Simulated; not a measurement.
# TeZn4P3, r2SCAN: a self-consistent calculation at fixed positions

Program: an electronic-structure code (development build), plane waves with its own PAW datasets. The cell is a known structure type with other elements put in, at an estimated volume. It was generated, and needn't be a real material.

## Input

Lengths are in Å, energies in eV and positions fractional. Keys for the starting density, mixing and convergence are left out.

```yaml
crystal:
  lattice:
    - [4.035404, 0.0, 0.0]
    - [-2.017702, 3.494763, 0.0]
    - [0.0, -2.329839, 11.366515]
  atoms:
    - { symbol: Te, position: [0.5, 0.0, 0.5] }
    - { symbol: Zn, position: [0.30324, 0.60648, 0.90972] }
    - { symbol: Zn, position: [0.69676, 0.39352, 0.09028] }
    - { symbol: Zn, position: [0.08656, 0.17312, 0.25968] }
    - { symbol: Zn, position: [0.91344, 0.82688, 0.74032] }
    - { symbol: P, position: [0.23407, 0.46814, 0.70221] }
    - { symbol: P, position: [0.76593, 0.53186, 0.29779] }
    - { symbol: P, position: [0.0, 0.0, 0.0] }
kpoints:
  mp_grid: { grid: [5, 5, 2], shift: [0.0, 0.0, 0.0] }
magnetization:
  spin_polarized: false
scf:
  occupations: { method: fermi_dirac }
  lower_state_search: "off"
hamiltonian:
  pseudopotentials: { kind: paw }
  xc: r2scan
total_charge: -1
basis:
  ecutwfc: 500
```

## Result

- Free energy: -22566.2734 eV per cell, -2820.7842 eV per atom (its zero depends on the PAW datasets)
- Energy extrapolated to zero smearing: -22566.2017 eV per cell
- Valence electrons: 80
- k-points at the start of the run: 18
- Spin: not polarised

Electrons near each atom are the smooth valence density's integral over a sphere (radii in Å: Te 1.40, Zn 1.40, P 1.39). The spheres may overlap, only waves up to 11 Å⁻¹ are summed, and the values aren't ionic charges.

| Atom | Electrons |
|---|---|
| Te 1 | 14.01 |
| Zn 2 | 11.36 |
| Zn 3 | 11.36 |
| Zn 4 | 11.43 |
| Zn 5 | 11.43 |
| P 6 | 4.64 |
| P 7 | 4.64 |
| P 8 | 4.67 |

Long-wave Fourier components of the smooth valence density, as its integral over the cell times exp(-iG·r), in electrons:

| h k l | d, Å | Re | Im |
|---|---|---|---|
| 0 0 1 | 11.367 | 4.73 | 0.00 |
| 0 0 2 | 5.683 | -1.15 | 0.00 |
| 0 0 3 | 3.789 | -3.49 | 0.00 |
| 0 1 -1 | 3.477 | 1.93 | 0.00 |
| 1 0 0 | 3.477 | 1.93 | 0.00 |
| 1 -1 0 | 3.477 | 1.93 | 0.00 |
| 0 1 0 | 3.424 | 2.43 | 0.00 |
| 1 0 -1 | 3.424 | 2.43 | 0.00 |
| 1 -1 1 | 3.424 | 2.43 | 0.00 |
| 0 1 -2 | 3.234 | 10.1 | 0.00 |
| 1 0 1 | 3.234 | 10.1 | 0.00 |
| 1 -1 -1 | 3.234 | 10.1 | 0.00 |
| 0 1 1 | 3.110 | -38.6 | 0.00 |
| 1 0 -2 | 3.110 | -38.6 | 0.00 |

This state isn't known to be the ground state.
